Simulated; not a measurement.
# Sc2Sb2O12Ba3, r2SCAN: a self-consistent calculation at fixed positions

Program: an electronic-structure code (development build), plane waves with its own PAW datasets. The cell is a crystal's, with a point defect. It was generated, and needn't be a real material.

## Input

Lengths are in Å, energies in eV and positions fractional. Keys for the starting density, mixing and convergence are left out.

```yaml
crystal:
  lattice:
    - [-4.231973, 8.434765, 4.208026]
    - [4.230837, -0.0047, 4.216289]
    - [4.229966, 4.218293, -0.003829]
  atoms:
    - { symbol: Sc, position: [0.246474, 0.758016, 0.460784] }
    - { symbol: Sc, position: [0.758209, 0.265417, 0.459053] }
    - { symbol: Sb, position: [0.996729, 0.032077, 0.035092] }
    - { symbol: Sb, position: [0.482557, 0.522048, 0.986005] }
    - { symbol: O, position: [0.394278, 0.626335, 0.227714] }
    - { symbol: O, position: [0.874628, 0.112672, 0.235429] }
    - { symbol: O, position: [0.103291, 0.883607, 0.267555] }
    - { symbol: O, position: [0.618735, 0.458226, 0.169842] }
    - { symbol: O, position: [0.127589, 0.871303, 0.786067] }
    - { symbol: O, position: [0.623462, 0.42875, 0.77782] }
    - { symbol: O, position: [0.404238, 0.606309, 0.777999] }
    - { symbol: O, position: [0.879291, 0.088884, 0.755946] }
    - { symbol: O, position: [0.121158, 0.398831, 0.749015] }
    - { symbol: O, position: [0.62235, 0.822033, 0.779022] }
    - { symbol: O, position: [0.384075, 0.119676, 0.266705] }
    - { symbol: O, position: [0.871572, 0.642207, 0.240241] }
    - { symbol: Ba, position: [0.113439, 0.368525, 0.222906] }
    - { symbol: Ba, position: [0.626286, 0.89106, 0.251867] }
    - { symbol: Ba, position: [0.875608, 0.630781, 0.751626] }
kpoints:
  mp_grid: { grid: [2, 4, 4], shift: [0.5, 0.0, 0.5] }
magnetization:
  spin_polarized: false
scf:
  occupations: { method: fermi_dirac }
  lower_state_search: "off"
hamiltonian:
  pseudopotentials: { kind: paw }
  xc: r2scan
basis:
  ecutwfc: 500
```

## Result

- Free energy: -42003.6926 eV per cell, -2210.7207 eV per atom (its zero depends on the PAW datasets)
- Energy extrapolated to zero smearing: -42003.5178 eV per cell
- Valence electrons: 154
- k-points at the start of the run: 16
- Spin: not polarised

Electrons near each atom are the smooth valence density's integral over a sphere (radii in Å: Sc 1.40, Sb 1.40, O 0.95, Ba 1.40). The spheres may overlap, only waves up to 11 Å⁻¹ are summed, and the values aren't ionic charges.

| Atom | Electrons |
|---|---|
| Sc 1 | 9.62 |
| Sc 2 | 9.47 |
| Sb 3 | 14.00 |
| Sb 4 | 15.61 |
| O 5 | 5.75 |
| O 6 | 5.96 |
| O 7 | 5.81 |
| O 8 | 5.65 |
| O 9 | 5.52 |
| O 10 | 5.68 |
| O 11 | 6.10 |
| O 12 | 5.62 |
| O 13 | 5.69 |
| O 14 | 5.70 |
| O 15 | 5.59 |
| O 16 | 5.67 |
| Ba 17 | 7.36 |
| Ba 18 | 7.34 |
| Ba 19 | 7.38 |

Long-wave Fourier components of the smooth valence density, as its integral over the cell times exp(-iG·r), in electrons:

| h k l | d, Å | Re | Im |
|---|---|---|---|
| 1 0 0 | 9.745 | 6.32 | 7.29 |
| 0 1 1 | 5.098 | -11.1 | -11.5 |
| 1 0 1 | 5.091 | -6.75 | 1.08 |
| 0 1 0 | 5.090 | -7.51 | 10.4 |
| 1 -1 0 | 4.879 | 15.9 | 11.0 |
| 0 0 1 | 4.878 | 15.1 | -11.1 |
| 2 0 0 | 4.872 | 13.3 | -2.86 |
| 1 1 1 | 4.872 | 10.7 | -1.30 |
| 1 -1 -1 | 4.231 | 40.9 | 2.57 |
| 2 0 1 | 4.219 | 42.1 | -0.58 |
| 1 1 0 | 4.216 | 40.8 | -7.29 |
| 2 -1 0 | 3.878 | -2.21 | -0.86 |
| 1 0 -1 | 3.876 | -0.33 | 1.69 |
| 2 1 1 | 3.867 | -4.12 | -7.20 |

This state isn't known to be the ground state.
